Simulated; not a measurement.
# KI3Ta, r2SCAN: a self-consistent calculation at fixed positions

Program: an electronic-structure code (development build), plane waves with its own PAW datasets. The cell is a known structure type with other elements put in, at an estimated volume. It was generated, and needn't be a real material.

## Input

Lengths are in Å, energies in eV and positions fractional. Keys for the starting density, mixing and convergence are left out.

```yaml
crystal:
  lattice:
    - [5.351857, 0.0, 0.0]
    - [0.0, 5.351857, 0.0]
    - [0.0, 0.0, 5.351857]
  atoms:
    - { symbol: K, position: [0.5, 0.5, 0.5] }
    - { symbol: I, position: [0.5, 0.0, 0.0] }
    - { symbol: I, position: [0.0, 0.5, 0.0] }
    - { symbol: I, position: [0.0, 0.0, 0.5] }
    - { symbol: Ta, position: [0.0, 0.0, 0.0] }
kpoints:
  mp_grid: { grid: [4, 4, 4], shift: [0.0, 0.0, 0.0] }
magnetization:
  spin_polarized: false
scf:
  occupations: { method: methfessel_paxton, width: 0.0367 }
  lower_state_search: "off"
hamiltonian:
  pseudopotentials: { kind: paw }
  xc: r2scan
basis:
  ecutwfc: 500
```

## Result

- Free energy: -34071.8110 eV per cell, -6814.3622 eV per atom (its zero depends on the PAW datasets)
- Energy extrapolated to zero smearing: -34071.8105 eV per cell
- Valence electrons: 73
- k-points at the start of the run: 10
- Spin: not polarised

Electrons near each atom are the smooth valence density's integral over a sphere (radii in Å: K 1.40, I 1.40, Ta 1.40). The spheres may overlap, only waves up to 11 Å⁻¹ are summed, and the values aren't ionic charges.

| Atom | Electrons |
|---|---|
| K 1 | 7.79 |
| I 2 | 15.30 |
| I 3 | 15.30 |
| I 4 | 15.30 |
| Ta 5 | 11.43 |

Long-wave Fourier components of the smooth valence density, as its integral over the cell times exp(-iG·r), in electrons:

| h k l | d, Å | Re | Im |
|---|---|---|---|
| 0 0 1 | 5.352 | 17.3 | 0.00 |
| 0 1 0 | 5.352 | 17.3 | 0.00 |
| 1 0 0 | 5.352 | 17.3 | 0.00 |
| 0 1 1 | 3.784 | 2.18 | 0.00 |
| 0 1 -1 | 3.784 | 2.18 | 0.00 |
| 1 0 1 | 3.784 | 2.18 | 0.00 |
| 1 0 -1 | 3.784 | 2.18 | 0.00 |
| 1 1 0 | 3.784 | 2.18 | 0.00 |
| 1 -1 0 | 3.784 | 2.18 | 0.00 |
| 1 1 1 | 3.090 | -29.5 | 0.00 |
| 1 1 -1 | 3.090 | -29.5 | 0.00 |
| 1 -1 1 | 3.090 | -29.5 | 0.00 |
| 1 -1 -1 | 3.090 | -29.5 | 0.00 |
| 0 0 2 | 2.676 | 37.4 | 0.00 |

This state isn't known to be the ground state.
